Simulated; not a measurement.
# Ga2LaAg3, PBE: a self-consistent calculation at fixed positions

Program: an electronic-structure code (development build), plane waves with its own PAW datasets. The cell is a known structure type with other elements put in, then strained and with its atoms displaced. It was generated, and needn't be a real material.

## Input

Lengths are in Å, energies in eV and positions fractional. Keys for the starting density, mixing and convergence are left out.

```yaml
crystal:
  lattice:
    - [2.696494, 4.776928, -0.049178]
    - [-2.792044, 4.832094, -0.002741]
    - [-0.037726, -0.024352, 4.453497]
  atoms:
    - { symbol: Ga, position: [0.360451, 0.340216, 0.031674] }
    - { symbol: Ga, position: [0.691174, 0.644772, 0.002128] }
    - { symbol: La, position: [0.025773, 0.02857, 0.996428] }
    - { symbol: Ag, position: [0.517859, 0.48101, 0.488042] }
    - { symbol: Ag, position: [0.490038, 0.008661, 0.502331] }
    - { symbol: Ag, position: [0.991078, 0.493741, 0.503923] }
kpoints:
  mp_grid: { grid: [4, 4, 4], shift: [0.0, 0.5, 0.0] }
magnetization:
  spin_polarized: false
scf:
  occupations: { method: fermi_dirac }
  lower_state_search: "off"
hamiltonian:
  pseudopotentials: { kind: paw }
  xc: pbe
basis:
  ecutwfc: 420
```

## Result

- Free energy: -36588.8199 eV per cell, -6098.1367 eV per atom (its zero depends on the PAW datasets)
- Energy extrapolated to zero smearing: -36588.7685 eV per cell
- Valence electrons: 94
- k-points at the start of the run: 32
- Spin: not polarised

Electrons near each atom are the smooth valence density's integral over a sphere (radii in Å: Ga 1.40, La 1.40, Ag 1.40). The spheres may overlap, only waves up to 11 Å⁻¹ are summed, and the values aren't ionic charges.

| Atom | Electrons |
|---|---|
| Ga 1 | 12.15 |
| Ga 2 | 12.13 |
| La 3 | 8.24 |
| Ag 4 | 18.27 |
| Ag 5 | 18.19 |
| Ag 6 | 18.27 |

Long-wave Fourier components of the smooth valence density, as its integral over the cell times exp(-iG·r), in electrons:

| h k l | d, Å | Re | Im |
|---|---|---|---|
| 0 1 0 | 4.807 | -21.6 | -5.31 |
| 1 1 0 | 4.804 | -18.3 | -2.91 |
| 1 0 0 | 4.724 | -19.9 | 2.36 |
| 0 0 1 | 4.453 | -18.8 | -2.69 |
| 1 1 -1 | 3.284 | 8.18 | 1.27 |
| 0 1 1 | 3.282 | 5.35 | 3.71 |
| 1 0 -1 | 3.273 | 9.55 | -2.92 |
| 0 1 -1 | 3.251 | 8.37 | -0.39 |
| 1 1 1 | 3.248 | 11.6 | -0.33 |
| 1 0 1 | 3.208 | 6.93 | 2.05 |
| 1 2 0 | 2.790 | 8.07 | -2.23 |
| 1 -1 0 | 2.744 | 8.05 | -7.79 |
| 2 1 0 | 2.742 | 7.79 | -6.02 |
| 0 2 0 | 2.403 | 27.8 | 0.78 |

This state isn't known to be the ground state.
